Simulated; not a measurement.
# Cd2Se2K2, a composed functional: a self-consistent calculation at fixed positions

Program: an electronic-structure code (development build), plane waves with its own PAW datasets. The cell is a known structure type with other elements put in, at an estimated volume. It was generated, and needn't be a real material.

## Input

Lengths are in Å, energies in eV and positions fractional. Keys for the starting density, mixing and convergence are left out.

```yaml
crystal:
  lattice:
    - [4.654018, 0.0, 0.0]
    - [0.0, 4.654018, 0.0]
    - [0.0, 0.0, 7.815043]
  atoms:
    - { symbol: Cd, position: [0.0, 0.0, 0.0] }
    - { symbol: Cd, position: [0.5, 0.5, 0.0] }
    - { symbol: Se, position: [0.0, 0.5, 0.2158] }
    - { symbol: Se, position: [0.5, 0.0, 0.7842] }
    - { symbol: K, position: [0.0, 0.5, 0.6579] }
    - { symbol: K, position: [0.5, 0.0, 0.3421] }
kpoints:
  mp_grid: { grid: [4, 4, 3], shift: [0.0, 0.0, 0.0] }
magnetization:
  spin_polarized: false
scf:
  occupations: { method: methfessel_paxton, width: 0.1438 }
  lower_state_search: "off"
hamiltonian:
  pseudopotentials: { kind: paw }
  xc: { exchange: { slater: 0.7, rpbe: 0.3 }, correlation: pbe }
basis:
  ecutwfc: 420
```

## Result

- Free energy: -30008.5589 eV per cell, -5001.4265 eV per atom (its zero depends on the PAW datasets)
- Energy extrapolated to zero smearing: -30008.5608 eV per cell
- Valence electrons: 90
- k-points at the start of the run: 12
- Spin: not polarised

Electrons near each atom are the smooth valence density's integral over a sphere (radii in Å: Cd 1.40, Se 1.40, K 1.40). The spheres may overlap, only waves up to 11 Å⁻¹ are summed, and the values aren't ionic charges.

| Atom | Electrons |
|---|---|
| Cd 1 | 18.69 |
| Cd 2 | 18.69 |
| Se 3 | 14.89 |
| Se 4 | 14.89 |
| K 5 | 7.82 |
| K 6 | 7.82 |

Long-wave Fourier components of the smooth valence density, as its integral over the cell times exp(-iG·r), in electrons:

| h k l | d, Å | Re | Im |
|---|---|---|---|
| 0 0 1 | 7.815 | 35.0 | 0.00 |
| 0 1 1 | 3.999 | 0.00 | 14.5 |
| 0 1 -1 | 3.999 | 0.00 | -14.5 |
| 1 0 1 | 3.999 | 0.00 | -14.5 |
| 1 0 -1 | 3.999 | 0.00 | 14.5 |
| 0 0 2 | 3.908 | 3.15 | 0.00 |
| 1 1 0 | 3.291 | -5.36 | 0.00 |
| 1 -1 0 | 3.291 | -5.36 | 0.00 |
| 1 1 1 | 3.033 | 28.0 | 0.00 |
| 1 1 -1 | 3.033 | 28.0 | 0.00 |
| 1 -1 1 | 3.033 | 28.0 | 0.00 |
| 1 -1 -1 | 3.033 | 28.0 | 0.00 |
| 0 1 2 | 2.993 | 0.00 | 18.2 |
| 0 1 -2 | 2.993 | 0.00 | -18.2 |

This state isn't known to be the ground state.
